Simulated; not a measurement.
# Pt4Si4Gd2, PBE: a self-consistent calculation at fixed positions

Program: an electronic-structure code (development build), plane waves with its own PAW datasets. The cell is strained, with displaced atoms. It was generated, and needn't be a real material.

## Input

Lengths are in Å, energies in eV and positions fractional. Keys for the starting density, mixing and convergence are left out.

```yaml
crystal:
  lattice:
    - [4.182, -0.064006, -0.037045]
    - [-0.064006, 4.122178, 0.018785]
    - [-0.086905, 0.044069, 9.566549]
  atoms:
    - { symbol: Pt, position: [0.989193, 0.980714, 0.994717] }
    - { symbol: Pt, position: [0.481885, 0.515672, 0.995874] }
    - { symbol: Si, position: [0.998104, 0.990929, 0.499273] }
    - { symbol: Si, position: [0.507858, 0.503638, 0.500775] }
    - { symbol: Pt, position: [0.992127, 0.501344, 0.372774] }
    - { symbol: Pt, position: [0.497512, 0.006643, 0.621511] }
    - { symbol: Si, position: [0.998047, 0.487247, 0.134926] }
    - { symbol: Si, position: [0.502023, 0.979565, 0.86934] }
    - { symbol: Gd, position: [0.00139, 0.511431, 0.743482] }
    - { symbol: Gd, position: [0.486016, 0.99284, 0.256303] }
kpoints:
  mp_grid: { grid: [4, 5, 2], shift: [0.5, 0.5, 0.0] }
magnetization:
  spin_polarized: false
scf:
  occupations: { method: fermi_dirac }
  lower_state_search: "off"
hamiltonian:
  pseudopotentials: { kind: paw }
  xc: pbe
basis:
  ecutwfc: 420
```

## Result

- Free energy: -71295.8082 eV per cell, -7129.5808 eV per atom (its zero depends on the PAW datasets)
- Energy extrapolated to zero smearing: -71294.9440 eV per cell
- Valence electrons: 124
- k-points at the start of the run: 20
- Spin: not polarised

Electrons near each atom are the smooth valence density's integral over a sphere (radii in Å: Pt 1.40, Si 1.40, Gd 1.40). The spheres may overlap, only waves up to 11 Å⁻¹ are summed, and the values aren't ionic charges.

| Atom | Electrons |
|---|---|
| Pt 1 | 17.30 |
| Pt 2 | 17.32 |
| Si 3 | 3.96 |
| Si 4 | 3.96 |
| Pt 5 | 17.52 |
| Pt 6 | 17.51 |
| Si 7 | 3.99 |
| Si 8 | 4.15 |
| Gd 9 | 15.91 |
| Gd 10 | 15.91 |

Long-wave Fourier components of the smooth valence density, as its integral over the cell times exp(-iG·r), in electrons:

| h k l | d, Å | Re | Im |
|---|---|---|---|
| 0 0 1 | 9.565 | 6.21 | 0.51 |
| 0 0 2 | 4.783 | 5.44 | 1.72 |
| 1 0 0 | 4.180 | 0.10 | -1.26 |
| 0 1 0 | 4.121 | -0.04 | 4.36 |
| 1 0 -1 | 3.855 | 0.72 | -4.98 |
| 1 0 1 | 3.806 | -0.04 | 3.12 |
| 0 1 1 | 3.796 | -0.56 | -0.88 |
| 0 1 -1 | 3.772 | -0.06 | 6.96 |
| 0 0 3 | 3.188 | 36.9 | 3.02 |
| 1 0 -2 | 3.175 | -0.24 | -18.1 |
| 0 1 2 | 3.135 | -0.13 | -16.9 |
| 1 0 2 | 3.120 | -1.54 | 19.1 |
| 0 1 -2 | 3.108 | 1.77 | 19.4 |
| 1 -1 0 | 2.981 | -21.0 | -0.49 |

This state isn't known to be the ground state.
